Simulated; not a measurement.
# O11Na2Er3, PBE: a self-consistent calculation at fixed positions

Program: an electronic-structure code (development build), plane waves with its own PAW datasets. The cell is a slab in vacuum. It was generated, and needn't be a real material.

## Input

Lengths are in Å, energies in eV and positions fractional. Keys for the starting density, mixing and convergence are left out.

```yaml
crystal:
  lattice:
    - [5.708823, 0.0, 0.0]
    - [-0.1581, -8.294848, 0.0]
    - [0.0, 0.0, 21.34089138]
  atoms:
    - { symbol: O, position: [0.080278, 0.400931, 0.456266] }
    - { symbol: O, position: [0.614131, 0.338049, 0.39829639] }
    - { symbol: O, position: [0.504803, 0.484604, 0.54569296] }
    - { symbol: O, position: [0.093766, 0.743262, 0.42428801] }
    - { symbol: O, position: [0.603023, 0.76273, 0.45885585] }
    - { symbol: O, position: [0.034771, 0.853932, 0.55470642] }
    - { symbol: O, position: [0.578982, 0.254143, 0.59911376] }
    - { symbol: O, position: [0.022616, 0.093787, 0.50682732] }
    - { symbol: O, position: [0.651854, 0.074575, 0.42586859] }
    - { symbol: O, position: [0.922721, 0.198929, 0.40872507] }
    - { symbol: O, position: [0.946141, 0.872067, 0.47224755] }
    - { symbol: Na, position: [0.390521, 0.786125, 0.56398802] }
    - { symbol: Na, position: [0.919968, 0.520496, 0.51447173] }
    - { symbol: Er, position: [0.425778, 0.21432, 0.49899594] }
    - { symbol: Er, position: [0.878247, 0.096139, 0.60170361] }
    - { symbol: Er, position: [0.443514, 0.532186, 0.4399746] }
kpoints:
  mp_grid: { grid: [3, 2, 1], shift: [0.5, 0.0, 0.0] }
magnetization:
  spin_polarized: false
scf:
  occupations: { method: fermi_dirac, width: 0.0171 }
  lower_state_search: "off"
hamiltonian:
  pseudopotentials: { kind: paw }
  xc: pbe
efield:
  axis: 3
  dipole_correction: true
  amplitude: 0.183
basis:
  ecutwfc: 420
```

## Result

- Free energy: -45450.9478 eV per cell, -2840.6842 eV per atom (its zero depends on the PAW datasets)
- Energy extrapolated to zero smearing: -45450.9037 eV per cell
- Valence electrons: 150
- k-points at the start of the run: 4
- Spin: not polarised

Electrons near each atom are the smooth valence density's integral over a sphere (radii in Å: O 0.95, Na 1.40, Er 1.40). The spheres may overlap, only waves up to 11 Å⁻¹ are summed, and the values aren't ionic charges.

| Atom | Electrons |
|---|---|
| O 1 | 5.46 |
| O 2 | 5.39 |
| O 3 | 5.45 |
| O 4 | 5.28 |
| O 5 | 5.38 |
| O 6 | 5.41 |
| O 7 | 5.49 |
| O 8 | 5.42 |
| O 9 | 5.24 |
| O 10 | 5.09 |
| O 11 | 5.14 |
| Na 12 | 8.32 |
| Na 13 | 8.72 |
| Er 14 | 19.90 |
| Er 15 | 20.10 |
| Er 16 | 20.17 |

Long-wave Fourier components of the smooth valence density, as its integral over the cell times exp(-iG·r), in electrons:

| h k l | d, Å | Re | Im |
|---|---|---|---|
| 0 0 1 | 21.341 | -137 | -0.13 |
| 0 0 2 | 10.670 | 101 | 2.36 |
| 0 1 0 | 8.295 | 0.49 | -23.9 |
| 0 1 1 | 7.731 | 5.47 | 35.7 |
| 0 1 -1 | 7.731 | -2.41 | 4.51 |
| 0 0 3 | 7.114 | -55.3 | -7.30 |
| 0 1 2 | 6.549 | -12.3 | -36.4 |
| 0 1 -2 | 6.549 | -0.48 | 15.0 |
| 1 0 0 | 5.708 | -12.4 | 7.90 |
| 1 0 1 | 5.514 | 7.45 | 4.08 |
| 1 0 -1 | 5.514 | 17.7 | -12.8 |
| 0 1 3 | 5.400 | 16.2 | 28.1 |
| 0 1 -3 | 5.400 | 6.18 | -26.4 |
| 0 0 4 | 5.335 | 13.6 | 13.5 |

This state isn't known to be the ground state.
